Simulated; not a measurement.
# Ca2Cu2O4, r2SCAN +U: a self-consistent calculation at fixed positions

Program: an electronic-structure code (development build), plane waves with its own PAW datasets. The cell matches entry 1525980 of the Crystallography Open Database, at 1.035 times its volume per atom.

## Input

Lengths are in Å, energies in eV and positions fractional. Keys for the starting density, mixing and convergence are left out.

```yaml
crystal:
  lattice:
    - [3.94220504, 0.0, 3.24824746]
    - [0.0, 3.94220504, 0.0]
    - [3.94220504, 0.0, -3.24824746]
  atoms:
    - { symbol: Ca, position: [0.0, 0.5, 0.5], spin: 0.0 }
    - { symbol: Ca, position: [0.5, 0.5, 0.0], spin: 0.0 }
    - { symbol: Cu, position: [0.0, 0.0, 0.0], spin: 1.0 }
    - { symbol: Cu, position: [0.5, 0.0, 0.5], spin: -1.0 }
    - { symbol: O, position: [0.0, 0.5, 0.0], spin: 0.0 }
    - { symbol: O, position: [0.5, 0.5, 0.5], spin: 0.0 }
    - { symbol: O, position: [0.25, 0.0, 0.25], spin: 0.0 }
    - { symbol: O, position: [0.75, 0.0, 0.75], spin: 0.0 }
kpoints:
  mp_grid: { grid: [4, 5, 4], shift: [0.0, 0.5, 0.0] }
magnetization:
  spin_polarized: true
scf:
  occupations: { method: gaussian, width: 0.0241 }
hamiltonian:
  pseudopotentials: { kind: paw }
  xc: r2scan
  hubbard:
    projectors: all-electron-ortho-atomic
    sites: [{ species: Cu, l: d, u_eff: 6.86 }]
basis:
  ecutwfc: 500
```

## Result

- Free energy: -19182.9844 eV per cell, -2397.8730 eV per atom (its zero depends on the PAW datasets)
- Energy extrapolated to zero smearing: -19182.9844 eV per cell
- Valence electrons: 82
- k-points at the start of the run: 21
- Spin: collinear
- Total spin moment of the cell: about 0.0 μB

Electrons near each atom are the smooth valence density's integral over a sphere (radii in Å: Ca 1.40, Cu 1.40, O 0.95). The spheres may overlap, only waves up to 11 Å⁻¹ are summed, and the values aren't ionic charges. The spin moments are the program's own, from other spheres that don't overlap.

| Atom | Electrons | Spin moment, μB |
|---|---|---|
| Ca 1 | 8.46 | 0.00 |
| Ca 2 | 8.46 | 0.00 |
| Cu 3 | 18.92 | 0.68 |
| Cu 4 | 18.92 | -0.68 |
| O 5 | 5.70 | 0.11 |
| O 6 | 5.70 | -0.11 |
| O 7 | 5.70 | 0.00 |
| O 8 | 5.70 | 0.00 |

Long-wave Fourier components of the smooth valence density, as its integral over the cell times exp(-iG·r), in electrons:

| h k l | d, Å | Re | Im |
|---|---|---|---|
| 0 1 0 | 3.942 | 18.1 | 0.00 |
| 1 0 1 | 3.942 | 18.1 | 0.00 |
| 1 0 -1 | 3.248 | 37.0 | 0.00 |
| 1 1 1 | 2.788 | 21.1 | 0.00 |
| 1 -1 1 | 2.788 | 21.1 | 0.00 |
| 0 0 2 | 2.507 | 35.9 | 0.00 |
| 1 1 -1 | 2.507 | 35.9 | 0.00 |
| 1 -1 -1 | 2.507 | 35.9 | 0.00 |
| 2 0 0 | 2.507 | 35.9 | 0.00 |
| 2 1 0 | 2.115 | 2.97 | 0.00 |
| 2 -1 0 | 2.115 | 2.97 | 0.00 |
| 0 1 2 | 2.115 | 2.97 | 0.00 |
| 0 1 -2 | 2.115 | 2.97 | 0.00 |
| 0 2 0 | 1.971 | 41.5 | 0.00 |

This state isn't known to be the ground state.
